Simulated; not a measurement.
# Br6Ta2, PBE: a self-consistent calculation at fixed positions

Program: an electronic-structure code (development build), plane waves with its own PAW datasets. The cell is a known structure type with other elements put in, then strained and with its atoms displaced. It was generated, and needn't be a real material.

## Input

Lengths are in Å, energies in eV and positions fractional. Keys for the starting density, mixing and convergence are left out.

```yaml
crystal:
  lattice:
    - [6.72578, -0.144422, 0.058306]
    - [3.232493, 5.461571, -0.0519]
    - [3.358306, 1.680498, 6.378211]
  atoms:
    - { symbol: Br, position: [0.070477, 0.943546, 0.746433] }
    - { symbol: Br, position: [0.91849, 0.064978, 0.225043] }
    - { symbol: Br, position: [0.257506, 0.400531, 0.267697] }
    - { symbol: Br, position: [0.745326, 0.580853, 0.772172] }
    - { symbol: Ta, position: [0.332616, 0.880915, 0.975516] }
    - { symbol: Ta, position: [0.636239, 0.184807, 0.980738] }
    - { symbol: Br, position: [0.5749, 0.812582, 0.26541] }
    - { symbol: Br, position: [0.460707, 0.217927, 0.765842] }
kpoints:
  mp_grid: { grid: [3, 4, 3], shift: [0.5, 0.5, 0.5] }
magnetization:
  spin_polarized: false
scf:
  occupations: { method: fermi_dirac }
  lower_state_search: "off"
hamiltonian:
  pseudopotentials: { kind: paw }
  xc: pbe
total_charge: -1
basis:
  ecutwfc: 420
```

## Result

- Free energy: -36560.1186 eV per cell, -4570.0148 eV per atom (its zero depends on the PAW datasets)
- Energy extrapolated to zero smearing: -36560.0073 eV per cell
- Valence electrons: 69
- k-points at the start of the run: 18
- Spin: not polarised

Electrons near each atom are the smooth valence density's integral over a sphere (radii in Å: Br 1.40, Ta 1.40). The spheres may overlap, only waves up to 11 Å⁻¹ are summed, and the values aren't ionic charges.

| Atom | Electrons |
|---|---|
| Br 1 | 6.15 |
| Br 2 | 6.20 |
| Br 3 | 6.13 |
| Br 4 | 6.20 |
| Ta 5 | 11.21 |
| Ta 6 | 11.42 |
| Br 7 | 6.19 |
| Br 8 | 6.55 |

Long-wave Fourier components of the smooth valence density, as its integral over the cell times exp(-iG·r), in electrons:

| h k l | d, Å | Re | Im |
|---|---|---|---|
| 0 0 1 | 6.373 | 22.5 | 2.91 |
| 1 0 0 | 5.561 | -12.7 | 0.26 |
| 1 1 1 | 5.398 | 9.82 | 2.28 |
| 0 1 0 | 5.351 | 15.5 | -3.49 |
| 1 0 1 | 5.058 | -12.3 | -1.28 |
| 1 1 0 | 4.859 | 5.21 | 0.34 |
| 0 1 1 | 4.728 | 11.5 | -2.35 |
| 0 1 -1 | 3.668 | 8.85 | -2.95 |
| 1 0 -1 | 3.656 | -7.58 | 1.54 |
| 1 1 2 | 3.639 | 6.47 | -2.98 |
| 2 1 1 | 3.360 | -3.54 | -3.07 |
| 1 -1 0 | 3.294 | -5.26 | -4.38 |
| 1 0 2 | 3.243 | -6.61 | -5.91 |
| 0 0 2 | 3.187 | -5.13 | 5.60 |

This state isn't known to be the ground state.
